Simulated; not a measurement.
# TeRb2Cl6, PBE: a self-consistent calculation at fixed positions

Program: an electronic-structure code (development build), plane waves with its own PAW datasets. The cell is a known structure type with other elements put in, then strained and with its atoms displaced. It was generated, and needn't be a real material.

## Input

Lengths are in Å, energies in eV and positions fractional. Keys for the starting density, mixing and convergence are left out.

```yaml
crystal:
  lattice:
    - [0.021026, 5.067862, 5.10663]
    - [5.234359, 0.000101, 5.127555]
    - [5.28807, 5.142498, -0.05361]
  atoms:
    - { symbol: Te, position: [0.005968, 0.992986, 0.995108] }
    - { symbol: Rb, position: [0.252136, 0.247194, 0.256715] }
    - { symbol: Rb, position: [0.74941, 0.753373, 0.741425] }
    - { symbol: Cl, position: [0.767374, 0.238794, 0.235113] }
    - { symbol: Cl, position: [0.230622, 0.753893, 0.243987] }
    - { symbol: Cl, position: [0.23527, 0.750532, 0.761682] }
    - { symbol: Cl, position: [0.762703, 0.241184, 0.760913] }
    - { symbol: Cl, position: [0.235532, 0.245935, 0.759585] }
    - { symbol: Cl, position: [0.760163, 0.758969, 0.233149] }
kpoints:
  mp_grid: { grid: [3, 3, 3], shift: [0.5, 0.5, 0.0] }
magnetization:
  spin_polarized: false
scf:
  occupations: { method: fermi_dirac, width: 0.1131 }
  lower_state_search: "off"
hamiltonian:
  pseudopotentials: { kind: paw }
  xc: pbe
basis:
  ecutwfc: 420
```

## Result

- Free energy: -20002.8662 eV per cell, -2222.5407 eV per atom (its zero depends on the PAW datasets)
- Energy extrapolated to zero smearing: -20002.8662 eV per cell
- Valence electrons: 76
- k-points at the start of the run: 14
- Spin: not polarised

Electrons near each atom are the smooth valence density's integral over a sphere (radii in Å: Te 1.40, Rb 1.40, Cl 1.28). The spheres may overlap, only waves up to 11 Å⁻¹ are summed, and the values aren't ionic charges.

| Atom | Electrons |
|---|---|
| Te 1 | 14.02 |
| Rb 2 | 7.43 |
| Rb 3 | 7.43 |
| Cl 4 | 6.20 |
| Cl 5 | 6.25 |
| Cl 6 | 6.21 |
| Cl 7 | 6.24 |
| Cl 8 | 6.22 |
| Cl 9 | 6.22 |

Long-wave Fourier components of the smooth valence density, as the integral over the cell of the density times exp(-iG·r), in electrons:

| h k l | d, Å | Re | Im |
|---|---|---|---|
| 0 0 1 | 6.035 | 15.3 | 0.42 |
| 0 1 0 | 5.953 | 15.0 | 0.56 |
| 1 1 1 | 5.951 | 15.9 | 0.52 |
| 1 0 0 | 5.919 | 16.5 | -0.44 |
| 0 1 1 | 5.250 | 10.9 | 0.50 |
| 1 1 0 | 5.143 | 10.8 | 0.88 |
| 1 0 1 | 5.104 | 10.9 | 0.27 |
| 1 1 2 | 3.686 | 12.2 | 0.72 |
| 1 0 -1 | 3.685 | 12.3 | -0.28 |
| 1 2 1 | 3.663 | 12.0 | 0.50 |
| 0 1 -1 | 3.650 | 12.1 | 0.33 |
| 1 -1 0 | 3.634 | 12.1 | -0.33 |
| 2 1 1 | 3.597 | 12.1 | -0.49 |
| 0 1 2 | 3.174 | 10.2 | 0.96 |

This state isn't known to be the ground state.
